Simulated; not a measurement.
# H2BaGa2, PBE with spin-orbit coupling: a self-consistent calculation at fixed positions

Program: an electronic-structure code (development build), plane waves with its own PAW datasets. The cell is strained, with displaced atoms. It was generated, and needn't be a real material.

## Input

Lengths are in Å, energies in eV and positions fractional. Keys for the starting density, mixing and convergence are left out.

```yaml
crystal:
  lattice:
    - [2.349383, 3.893174, -0.002564]
    - [-2.303762, 3.866834, -0.051044]
    - [0.052447, -0.033483, 4.916016]
  atoms:
    - { symbol: H, position: [0.333719, 0.340862, 0.108033] }
    - { symbol: H, position: [0.66348, 0.656274, 0.880419] }
    - { symbol: Ba, position: [0.011321, 0.992745, 0.005907] }
    - { symbol: Ga, position: [0.33307, 0.314809, 0.459077] }
    - { symbol: Ga, position: [0.660891, 0.675877, 0.542219] }
kpoints:
  mp_grid: { grid: [5, 5, 4], shift: [0.0, 0.0, 0.0] }
magnetization:
  noncollinear: true
  spin_orbit: true
scf:
  occupations: { method: fermi_dirac }
hamiltonian:
  pseudopotentials: { kind: paw_fr }
  xc: pbe
basis:
  ecutwfc: 420
```

## Result

- Free energy: -13554.3832 eV per cell, -2710.8766 eV per atom (its zero depends on the PAW datasets)
- Energy extrapolated to zero smearing: -13554.3752 eV per cell
- Valence electrons: 38
- k-points at the start of the run: 51
- Spin: spinor wavefunctions, with every site's spin moment under 0.01 μB

Electrons near each atom are the smooth valence density's integral over a sphere (radii in Å: H 0.66, Ba 1.40, Ga 1.40). The spheres may overlap, only waves up to 11 Å⁻¹ are summed, and the values aren't ionic charges.

| Atom | Electrons |
|---|---|
| H 1 | 0.66 |
| H 2 | 0.68 |
| Ba 3 | 7.36 |
| Ga 4 | 12.08 |
| Ga 5 | 12.12 |

Long-wave Fourier components of the smooth valence density, as its integral over the cell times exp(-iG·r), in electrons:

| h k l | d, Å | Re | Im |
|---|---|---|---|
| 0 0 1 | 4.915 | -13.9 | -0.11 |
| 1 0 0 | 4.011 | -6.39 | -0.59 |
| 0 1 0 | 3.969 | -4.56 | -0.03 |
| 1 1 0 | 3.880 | -7.20 | -0.70 |
| 0 1 -1 | 3.127 | 15.8 | 0.69 |
| 1 0 1 | 3.124 | 7.38 | -0.39 |
| 1 0 -1 | 3.091 | 17.1 | 0.18 |
| 1 1 -1 | 3.066 | 8.19 | 0.38 |
| 0 1 1 | 3.051 | 5.32 | 0.05 |
| 1 1 1 | 3.025 | 17.5 | 0.42 |
| 0 0 2 | 2.457 | 16.3 | -0.26 |
| 1 -1 0 | 2.326 | 18.2 | -0.36 |
| 2 1 0 | 2.272 | 17.9 | 0.89 |
| 1 2 0 | 2.249 | 17.5 | 1.21 |

This state isn't known to be the ground state.
